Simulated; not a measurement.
# Ca2Ba2Ge2, a composed functional: a self-consistent calculation at fixed positions

Program: an electronic-structure code (development build), plane waves with its own PAW datasets. The cell is a known structure type with other elements put in, at an estimated volume. It was generated, and needn't be a real material.

## Input

Lengths are in Å, energies in eV and positions fractional. Keys for the starting density, mixing and convergence are left out.

```yaml
crystal:
  lattice:
    - [4.811227, 0.0, 0.0]
    - [0.0, 4.811227, 0.0]
    - [0.0, 0.0, 8.46776]
  atoms:
    - { symbol: Ca, position: [0.0, 0.0, 0.0] }
    - { symbol: Ca, position: [0.5, 0.5, 0.0] }
    - { symbol: Ba, position: [0.5, 0.0, 0.668] }
    - { symbol: Ba, position: [0.0, 0.5, 0.332] }
    - { symbol: Ge, position: [0.5, 0.0, 0.1905] }
    - { symbol: Ge, position: [0.0, 0.5, 0.8095] }
kpoints:
  mp_grid: { grid: [2, 2, 1], shift: [0, 0, 0] }
magnetization:
  spin_polarized: false
scf:
  occupations: { method: methfessel_paxton, width: 0.1175 }
hamiltonian:
  pseudopotentials: { kind: paw }
  xc:
    exchange: pbe
    correlation: pbe
    exx: { coeff: 0.403, omega: 0.311 }
basis:
  ecutwfc: 420
```

## Result

The hybrid ran on the mesh above. Its free energy and density were then corrected to a 4×4×2 mesh, by adding the change that a PBE run showed between the two meshes.

- Free energy: -24146.7128 eV per cell, -4024.4521 eV per atom (its zero depends on the PAW datasets)
- Valence electrons: 68
- k-points at the start of the run: 3
- Spin: not polarised

Electrons near each atom are the smooth valence density's integral over a sphere (radii in Å: Ca 1.40, Ba 1.40, Ge 1.40). The spheres may overlap, only waves up to 11 Å⁻¹ are summed, and the values aren't ionic charges.

| Atom | Electrons |
|---|---|
| Ca 1 | 8.53 |
| Ca 2 | 8.53 |
| Ba 3 | 7.35 |
| Ba 4 | 7.35 |
| Ge 5 | 12.98 |
| Ge 6 | 12.98 |

Long-wave Fourier components of the smooth valence density, as the integral over the cell of the density times exp(-iG·r), in electrons:

| h k l | d, Å | Re | Im |
|---|---|---|---|
| 0 0 1 | 8.468 | 19.7 | 0.00 |
| 0 0 2 | 4.234 | -8.77 | 0.00 |
| 0 1 1 | 4.183 | 0.00 | -12.2 |
| 0 1 -1 | 4.183 | 0.00 | 12.2 |
| 1 0 1 | 4.183 | 0.00 | 12.2 |
| 1 0 -1 | 4.183 | 0.00 | -12.2 |
| 1 1 0 | 3.402 | -16.9 | 0.00 |
| 1 -1 0 | 3.402 | -16.9 | 0.00 |
| 0 1 2 | 3.178 | 0.00 | -20.2 |
| 0 1 -2 | 3.178 | 0.00 | 20.2 |
| 1 0 2 | 3.178 | 0.00 | 20.2 |
| 1 0 -2 | 3.178 | 0.00 | -20.2 |
| 1 1 1 | 3.157 | 8.09 | 0.00 |
| 1 1 -1 | 3.157 | 8.09 | 0.00 |

This state isn't known to be the ground state.
